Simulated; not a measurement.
# ZrGa2, HSE06: a self-consistent calculation at fixed positions

Program: an electronic-structure code (development build), plane waves with its own PAW datasets. The cell is a known structure type with other elements put in, at an estimated volume. It was generated, and needn't be a real material.

## Input

Lengths are in Å, energies in eV and positions fractional. Keys for the starting density, mixing and convergence are left out.

```yaml
crystal:
  lattice:
    - [0.0, 3.070679, 3.070679]
    - [3.070679, 0.0, 3.070679]
    - [3.070679, 3.070679, 0.0]
  atoms:
    - { symbol: Zr, position: [0.0, 0.0, 0.0] }
    - { symbol: Ga, position: [0.25, 0.25, 0.25] }
    - { symbol: Ga, position: [0.75, 0.75, 0.75] }
kpoints:
  mp_grid: { grid: [3, 3, 3], shift: [0, 0, 0] }
magnetization:
  spin_polarized: false
scf:
  occupations: { method: fermi_dirac }
hamiltonian:
  pseudopotentials: { kind: paw }
  xc: hse06
basis:
  ecutwfc: 420
```

## Result

The hybrid ran on the mesh above. Its free energy and density were then corrected to a 5×5×5 mesh, by adding the change that a PBE run showed between the two meshes.

- Free energy: -11752.6528 eV per cell, -3917.5509 eV per atom (its zero depends on the PAW datasets)
- Valence electrons: 38
- k-points at the start of the run: 4
- Spin: not polarised

Electrons near each atom are the smooth valence density's integral over a sphere (radii in Å: Zr 1.40, Ga 1.40). The spheres may overlap, only waves up to 11 Å⁻¹ are summed, and the values aren't ionic charges.

| Atom | Electrons |
|---|---|
| Zr 1 | 10.35 |
| Ga 2 | 12.16 |
| Ga 3 | 12.16 |

Long-wave Fourier components of the smooth valence density, as its integral over the cell times exp(-iG·r), in electrons:

| h k l | d, Å | Re | Im |
|---|---|---|---|
| 0 0 1 | 3.546 | 6.96 | 0.00 |
| 0 1 0 | 3.546 | 6.96 | 0.00 |
| 1 0 0 | 3.546 | 6.96 | 0.00 |
| 1 1 1 | 3.546 | 6.96 | 0.00 |
| 0 1 1 | 3.071 | -12.3 | 0.00 |
| 1 0 1 | 3.071 | -12.3 | 0.00 |
| 1 1 0 | 3.071 | -12.3 | 0.00 |
| 0 1 -1 | 2.171 | 18.4 | 0.00 |
| 1 0 -1 | 2.171 | 18.4 | 0.00 |
| 1 1 2 | 2.171 | 18.4 | 0.00 |
| 1 2 1 | 2.171 | 18.4 | 0.00 |
| 1 -1 0 | 2.171 | 18.4 | 0.00 |
| 2 1 1 | 2.171 | 18.4 | 0.00 |
| 0 1 2 | 1.852 | 2.65 | 0.00 |

This state isn't known to be the ground state.
